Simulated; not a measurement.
# As8Te12, r2SCAN: a self-consistent calculation at fixed positions

Program: an electronic-structure code (development build), plane waves with its own PAW datasets. The cell is a slab in vacuum. It was generated, and needn't be a real material.

## Input

Lengths are in Å, energies in eV and positions fractional. Keys for the starting density, mixing and convergence are left out.

```yaml
crystal:
  lattice:
    - [9.686821, 0.0, 0.0]
    - [0.463262, -7.520687, 0.0]
    - [0.0, 0.0, 23.65438662]
  atoms:
    - { symbol: As, position: [0.85642, 0.305993, 0.4559499] }
    - { symbol: As, position: [0.850392, 0.170812, 0.61364728] }
    - { symbol: As, position: [0.158405, 0.546854, 0.38661372] }
    - { symbol: As, position: [0.155531, 0.400504, 0.54515014] }
    - { symbol: As, position: [0.560502, 0.202457, 0.35934138] }
    - { symbol: As, position: [0.555567, 0.09135, 0.51662809] }
    - { symbol: As, position: [0.451697, 0.642032, 0.48122861] }
    - { symbol: As, position: [0.434362, 0.492285, 0.63497633] }
    - { symbol: Te, position: [0.714809, 0.990269, 0.42515406] }
    - { symbol: Te, position: [0.72253, 0.850214, 0.57971722] }
    - { symbol: Te, position: [0.277288, 0.874029, 0.41585462] }
    - { symbol: Te, position: [0.288991, 0.735809, 0.57613989] }
    - { symbol: Te, position: [0.65978, 0.531855, 0.38383045] }
    - { symbol: Te, position: [0.670031, 0.386773, 0.54237277] }
    - { symbol: Te, position: [0.333605, 0.332278, 0.45427404] }
    - { symbol: Te, position: [0.327054, 0.182423, 0.61137127] }
    - { symbol: Te, position: [0.974225, 0.627487, 0.47895555] }
    - { symbol: Te, position: [0.963799, 0.475847, 0.64065862] }
    - { symbol: Te, position: [0.034336, 0.225611, 0.36180393] }
    - { symbol: Te, position: [0.038156, 0.098837, 0.51866375] }
kpoints:
  mp_grid: { grid: [2, 3, 1], shift: [0.0, 0.5, 0.0] }
magnetization:
  spin_polarized: false
scf:
  occupations: { method: fermi_dirac }
  lower_state_search: "off"
hamiltonian:
  pseudopotentials: { kind: paw }
  xc: r2scan
efield:
  axis: 3
  dipole_correction: true
  amplitude: 0.014
basis:
  ecutwfc: 500
```

## Result

- Free energy: -122848.9366 eV per cell, -6142.4468 eV per atom (its zero depends on the PAW datasets)
- Energy extrapolated to zero smearing: -122848.7319 eV per cell
- Valence electrons: 312
- k-points at the start of the run: 4
- Spin: not polarised

Electrons near each atom are the smooth valence density's integral over a sphere (radii in Å: As 1.40, Te 1.40). The spheres may overlap, only waves up to 11 Å⁻¹ are summed, and the values aren't ionic charges.

| Atom | Electrons |
|---|---|
| As 1 | 13.91 |
| As 2 | 13.76 |
| As 3 | 13.75 |
| As 4 | 13.93 |
| As 5 | 13.74 |
| As 6 | 13.89 |
| As 7 | 13.80 |
| As 8 | 13.77 |
| Te 9 | 14.04 |
| Te 10 | 13.99 |
| Te 11 | 13.98 |
| Te 12 | 14.03 |
| Te 13 | 13.97 |
| Te 14 | 14.03 |
| Te 15 | 14.01 |
| Te 16 | 14.04 |
| Te 17 | 13.99 |
| Te 18 | 14.00 |
| Te 19 | 13.98 |
| Te 20 | 14.03 |

Long-wave Fourier components of the smooth valence density, as its integral over the cell times exp(-iG·r), in electrons:

| h k l | d, Å | Re | Im |
|---|---|---|---|
| 0 0 1 | 23.654 | -262 | -1.47 |
| 0 0 2 | 11.827 | 141 | 1.55 |
| 1 0 0 | 9.668 | -3.51 | -2.21 |
| 1 0 1 | 8.950 | 6.44 | 3.68 |
| 1 0 -1 | 8.950 | 1.09 | 0.20 |
| 0 0 3 | 7.885 | -16.5 | -0.18 |
| 0 1 0 | 7.521 | -34.3 | -49.3 |
| 1 0 2 | 7.486 | -6.58 | -2.32 |
| 1 0 -2 | 7.486 | -0.61 | 0.39 |
| 0 1 1 | 7.167 | 22.6 | 30.8 |
| 0 1 -1 | 7.167 | 27.8 | 42.6 |
| 0 1 2 | 6.346 | -4.81 | -4.70 |
| 0 1 -2 | 6.346 | -5.11 | -12.7 |
| 1 1 0 | 6.121 | 6.70 | 6.39 |

This state isn't known to be the ground state.
